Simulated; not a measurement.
# Cd2HgP2, a composed functional: a self-consistent calculation at fixed positions

Program: an electronic-structure code (development build), plane waves with its own PAW datasets. The cell is a crystal's, with a point defect. It was generated, and needn't be a real material.

## Input

Lengths are in Å, energies in eV and positions fractional. Keys for the starting density, mixing and convergence are left out.

```yaml
crystal:
  lattice:
    - [2.193878, 3.810375, 0.006988]
    - [-2.195907, 3.811547, 0.008916]
    - [-0.003203, 0.015253, 7.272933]
  atoms:
    - { symbol: Cd, position: [0.992, 0.968711, 0.981295] }
    - { symbol: Hg, position: [0.330952, 0.311381, 0.613362] }
    - { symbol: Cd, position: [0.666096, 0.715474, 0.375814] }
    - { symbol: P, position: [0.368354, 0.328954, 0.252571] }
    - { symbol: P, position: [0.668593, 0.67214, 0.723496] }
kpoints:
  mp_grid: { grid: [5, 5, 3], shift: [0.5, 0.5, 0.5] }
magnetization:
  spin_polarized: false
scf:
  occupations: { method: fermi_dirac }
  lower_state_search: "off"
hamiltonian:
  pseudopotentials: { kind: paw }
  xc: { exchange: rpw86, correlation: lda }
basis:
  ecutwfc: 420
```

## Result

- Free energy: -32268.6334 eV per cell, -6453.7267 eV per atom (its zero depends on the PAW datasets)
- Energy extrapolated to zero smearing: -32268.6061 eV per cell
- Valence electrons: 70
- k-points at the start of the run: 38
- Spin: not polarised

Electrons near each atom are the smooth valence density's integral over a sphere (radii in Å: Cd 1.40, Hg 1.40, P 1.39). The spheres may overlap, only waves up to 11 Å⁻¹ are summed, and the values aren't ionic charges.

| Atom | Electrons |
|---|---|
| Cd 1 | 18.52 |
| Hg 2 | 18.69 |
| Cd 3 | 18.85 |
| P 4 | 4.42 |
| P 5 | 4.46 |

Long-wave Fourier components of the smooth valence density, as its integral over the cell times exp(-iG·r), in electrons:

| h k l | d, Å | Re | Im |
|---|---|---|---|
| 0 0 1 | 7.273 | -9.35 | 1.02 |
| 1 1 0 | 3.811 | -8.00 | 5.10 |
| 0 1 0 | 3.805 | 3.61 | 4.37 |
| 1 0 0 | 3.803 | -2.77 | 1.59 |
| 0 0 2 | 3.636 | 11.8 | 3.62 |
| 1 1 1 | 3.381 | 18.0 | 5.77 |
| 0 1 1 | 3.375 | 34.2 | 2.58 |
| 1 0 1 | 3.372 | 37.6 | 3.48 |
| 1 1 -1 | 3.370 | 38.4 | -0.36 |
| 1 0 -1 | 3.368 | 11.9 | -2.35 |
| 0 1 -1 | 3.367 | 6.50 | 1.51 |
| 1 1 2 | 2.636 | 27.2 | 4.72 |
| 0 1 2 | 2.633 | -10.0 | 5.49 |
| 1 0 2 | 2.630 | -7.40 | 1.39 |

This state isn't known to be the ground state.
